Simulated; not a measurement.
# Te4Au2Cl2RbZn4P3, r2SCAN: a self-consistent calculation at fixed positions

Program: an electronic-structure code (development build), plane waves with its own PAW datasets. The cell is a stack of two films. It was generated, and needn't be a real material.

## Input

Lengths are in Å, energies in eV and positions fractional. Keys for the starting density, mixing and convergence are left out.

```yaml
crystal:
  lattice:
    - [9.426429, 0.126385, 0.037713]
    - [0.054193, 3.94454, 0.005177]
    - [0.039647, 0.012693, 10.118207]
  atoms:
    - { symbol: Te, position: [0.183482, 0.096042, 0.149809] }
    - { symbol: Te, position: [0.681863, 0.123326, 0.415172] }
    - { symbol: Te, position: [0.270835, 0.143446, 0.405555] }
    - { symbol: Te, position: [0.764262, 0.101625, 0.153949] }
    - { symbol: Au, position: [0.944462, 0.629194, 0.169017] }
    - { symbol: Au, position: [0.438515, 0.663103, 0.369009] }
    - { symbol: Cl, position: [0.955732, 0.690158, 0.464662] }
    - { symbol: Cl, position: [0.477017, 0.659766, 0.078513] }
    - { symbol: Rb, position: [0.364734, 0.998755, 0.885968] }
    - { symbol: Zn, position: [0.066899, 0.985375, 0.655032] }
    - { symbol: Zn, position: [0.036983, 0.527531, 0.873593] }
    - { symbol: Zn, position: [0.754221, 0.979701, 0.655039] }
    - { symbol: Zn, position: [0.733708, 0.542837, 0.893145] }
    - { symbol: P, position: [0.182121, 0.495175, 0.673959] }
    - { symbol: P, position: [0.616213, 0.536477, 0.658176] }
    - { symbol: P, position: [0.8761, 0.012349, 0.899063] }
kpoints:
  mp_grid: { grid: [2, 5, 2], shift: [0.0, 0.5, 0.0] }
magnetization:
  spin_polarized: false
scf:
  occupations: { method: fermi_dirac, width: 0.0103 }
  lower_state_search: "off"
hamiltonian:
  pseudopotentials: { kind: paw }
  xc: r2scan
basis:
  ecutwfc: 500
```

## Result

- Free energy: -75331.5569 eV per cell, -4708.2223 eV per atom (its zero depends on the PAW datasets)
- Energy extrapolated to zero smearing: -75331.5559 eV per cell
- Valence electrons: 188
- k-points at the start of the run: 12
- Spin: not polarised

Electrons near each atom are the smooth valence density's integral over a sphere (radii in Å: Te 1.40, Au 1.40, Cl 1.28, Rb 1.40, Zn 1.40, P 1.39). The spheres may overlap, only waves up to 11 Å⁻¹ are summed, and the values aren't ionic charges.

| Atom | Electrons |
|---|---|
| Te 1 | 14.04 |
| Te 2 | 14.05 |
| Te 3 | 14.15 |
| Te 4 | 14.18 |
| Au 5 | 17.90 |
| Au 6 | 17.90 |
| Cl 7 | 6.20 |
| Cl 8 | 6.25 |
| Rb 9 | 7.57 |
| Zn 10 | 11.43 |
| Zn 11 | 11.21 |
| Zn 12 | 11.40 |
| Zn 13 | 11.21 |
| P 14 | 4.57 |
| P 15 | 4.41 |
| P 16 | 4.61 |

Long-wave Fourier components of the smooth valence density, as its integral over the cell times exp(-iG·r), in electrons:

| h k l | d, Å | Re | Im |
|---|---|---|---|
| 0 0 1 | 10.118 | -2.77 | -23.9 |
| 1 0 0 | 9.424 | 16.3 | 11.7 |
| 1 0 1 | 6.923 | 11.3 | 17.6 |
| 1 0 -1 | 6.869 | 25.6 | -3.25 |
| 0 0 2 | 5.059 | -6.08 | 3.74 |
| 2 0 0 | 4.712 | -15.1 | 1.86 |
| 1 0 2 | 4.472 | -2.21 | -32.2 |
| 1 0 -2 | 4.443 | -24.2 | 31.2 |
| 2 0 1 | 4.284 | 21.9 | 7.42 |
| 2 0 -1 | 4.258 | -13.9 | 5.19 |
| 0 1 0 | 3.943 | 15.3 | 7.38 |
| 0 1 1 | 3.677 | -21.3 | 0.17 |
| 1 1 0 | 3.673 | -4.83 | -1.14 |
| 0 1 -1 | 3.671 | -13.6 | 7.65 |

This state isn't known to be the ground state.
